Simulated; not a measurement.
# Os3Mg3Ce3, PBE: a self-consistent calculation at fixed positions

Program: an electronic-structure code (development build), plane waves with its own PAW datasets. The cell is a known structure type with other elements put in, then strained and with its atoms displaced. It was generated, and needn't be a real material.

## Input

Lengths are in Å, energies in eV and positions fractional. Keys for the starting density, mixing and convergence are left out.

```yaml
crystal:
  lattice:
    - [3.649674, 6.406931, 0.055276]
    - [-3.64763, 6.405751, -0.023601]
    - [0.047659, 0.01105, 4.407479]
  atoms:
    - { symbol: Os, position: [0.004799, 0.994429, 0.040362] }
    - { symbol: Os, position: [0.328886, 0.327277, 0.511532] }
    - { symbol: Os, position: [0.653044, 0.656996, 0.504203] }
    - { symbol: Mg, position: [0.76106, 0.241473, 0.495625] }
    - { symbol: Mg, position: [0.244016, 0.995997, 0.517928] }
    - { symbol: Mg, position: [0.993197, 0.765236, 0.541934] }
    - { symbol: Ce, position: [0.423195, 0.587877, 0.012836] }
    - { symbol: Ce, position: [0.575819, 0.00746, 0.988139] }
    - { symbol: Ce, position: [0.010967, 0.410894, 0.010208] }
kpoints:
  mp_grid: { grid: [3, 3, 4], shift: [0.5, 0.0, 0.5] }
magnetization:
  spin_polarized: false
scf:
  occupations: { method: fermi_dirac }
  lower_state_search: "off"
hamiltonian:
  pseudopotentials: { kind: paw }
  xc: pbe
basis:
  ecutwfc: 420
```

## Result

- Free energy: -59652.0669 eV per cell, -6628.0074 eV per atom (its zero depends on the PAW datasets)
- Energy extrapolated to zero smearing: -59651.8196 eV per cell
- Valence electrons: 114
- k-points at the start of the run: 18
- Spin: not polarised

Electrons near each atom are the smooth valence density's integral over a sphere (radii in Å: Os 1.40, Mg 1.40, Ce 1.40). The spheres may overlap, only waves up to 11 Å⁻¹ are summed, and the values aren't ionic charges.

| Atom | Electrons |
|---|---|
| Os 1 | 14.75 |
| Os 2 | 14.72 |
| Os 3 | 14.73 |
| Mg 4 | 9.14 |
| Mg 5 | 9.16 |
| Mg 6 | 9.08 |
| Ce 7 | 9.36 |
| Ce 8 | 9.33 |
| Ce 9 | 9.34 |

Long-wave Fourier components of the smooth valence density, as its integral over the cell times exp(-iG·r), in electrons:

| h k l | d, Å | Re | Im |
|---|---|---|---|
| 1 1 0 | 6.406 | 4.10 | -1.88 |
| 1 0 0 | 6.341 | 2.01 | -1.62 |
| 0 1 0 | 6.340 | 3.56 | -0.52 |
| 0 0 1 | 4.407 | -14.9 | 0.46 |
| 2 1 0 | 3.686 | 17.6 | 7.87 |
| 1 2 0 | 3.685 | 18.7 | 1.82 |
| 1 0 1 | 3.655 | 9.87 | -2.11 |
| 1 -1 0 | 3.648 | 18.8 | -3.65 |
| 0 1 -1 | 3.646 | 10.1 | 1.70 |
| 1 1 1 | 3.639 | 5.43 | -2.63 |
| 1 1 -1 | 3.622 | 9.33 | 5.10 |
| 0 1 1 | 3.591 | 6.80 | -0.36 |
| 1 0 -1 | 3.583 | 7.87 | 1.09 |
| 2 2 0 | 3.203 | 2.07 | -3.52 |

This state isn't known to be the ground state.
